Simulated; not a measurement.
# V2O8Cs4Na2, PBE: a self-consistent calculation at fixed positions

Program: an electronic-structure code (development build), plane waves with its own PAW datasets. The cell is strained, with displaced atoms. It was generated, and needn't be a real material.

## Input

Lengths are in Å, energies in eV and positions fractional. Keys for the starting density, mixing and convergence are left out.

```yaml
crystal:
  lattice:
    - [8.401481, 0.004235, -0.02552]
    - [0.00315, 6.186818, 0.011736]
    - [-0.304065, 0.011394, 6.109928]
  atoms:
    - { symbol: V, position: [0.240912, 0.241983, 0.296774] }
    - { symbol: V, position: [0.756753, 0.755678, 0.704414] }
    - { symbol: O, position: [0.450792, 0.247364, 0.299048] }
    - { symbol: O, position: [0.554064, 0.746994, 0.698215] }
    - { symbol: Cs, position: [0.508367, 0.247393, 0.803683] }
    - { symbol: Cs, position: [0.492926, 0.750878, 0.19436] }
    - { symbol: O, position: [0.174047, 0.252733, 0.555209] }
    - { symbol: O, position: [0.82743, 0.753095, 0.449922] }
    - { symbol: Na, position: [0.031092, 0.246042, 0.861539] }
    - { symbol: Na, position: [0.978757, 0.75216, 0.12417] }
    - { symbol: O, position: [0.828756, 0.531904, 0.851955] }
    - { symbol: O, position: [0.16781, 0.031087, 0.14996] }
    - { symbol: O, position: [0.174988, 0.472172, 0.142079] }
    - { symbol: O, position: [0.825416, 0.969378, 0.846383] }
    - { symbol: Cs, position: [0.813606, 0.25443, 0.349456] }
    - { symbol: Cs, position: [0.182783, 0.749668, 0.658377] }
kpoints:
  mp_grid: { grid: [2, 3, 3], shift: [0.5, 0.5, 0.5] }
magnetization:
  spin_polarized: false
scf:
  occupations: { method: gaussian, width: 0.0327 }
  lower_state_search: "off"
hamiltonian:
  pseudopotentials: { kind: paw }
  xc: pbe
basis:
  ecutwfc: 420
```

## Result

- Free energy: -36035.1150 eV per cell, -2252.1947 eV per atom (its zero depends on the PAW datasets)
- Energy extrapolated to zero smearing: -36035.1150 eV per cell
- Valence electrons: 128
- k-points at the start of the run: 9
- Spin: not polarised

Electrons near each atom are the smooth valence density's integral over a sphere (radii in Å: V 1.40, O 0.95, Cs 1.40, Na 1.40). The spheres may overlap, only waves up to 11 Å⁻¹ are summed, and the values aren't ionic charges.

| Atom | Electrons |
|---|---|
| V 1 | 14.64 |
| V 2 | 15.07 |
| O 3 | 5.64 |
| O 4 | 5.69 |
| Cs 5 | 6.71 |
| Cs 6 | 6.71 |
| O 7 | 5.70 |
| O 8 | 5.71 |
| Na 9 | 8.37 |
| Na 10 | 8.36 |
| O 11 | 5.67 |
| O 12 | 5.71 |
| O 13 | 5.64 |
| O 14 | 5.73 |
| Cs 15 | 6.70 |
| Cs 16 | 6.70 |

Long-wave Fourier components of the smooth valence density, as its integral over the cell times exp(-iG·r), in electrons:

| h k l | d, Å | Re | Im |
|---|---|---|---|
| 1 0 0 | 8.390 | 14.1 | -0.15 |
| 0 1 0 | 6.187 | 1.15 | 0.15 |
| 0 0 1 | 6.109 | 0.80 | 1.09 |
| 1 0 -1 | 5.067 | 34.4 | -1.30 |
| 1 1 0 | 4.982 | -29.4 | 0.21 |
| 1 -1 0 | 4.976 | 29.9 | -0.18 |
| 1 0 1 | 4.819 | -17.7 | -0.15 |
| 0 1 1 | 4.355 | -17.3 | 0.52 |
| 0 1 -1 | 4.339 | 16.6 | 0.89 |
| 2 0 0 | 4.195 | -11.8 | -1.67 |
| 1 -1 -1 | 3.925 | 1.57 | -1.07 |
| 1 1 -1 | 3.916 | 0.48 | 1.44 |
| 1 1 1 | 3.809 | 13.8 | -0.14 |
| 1 -1 1 | 3.795 | -15.7 | 0.23 |

This state isn't known to be the ground state.
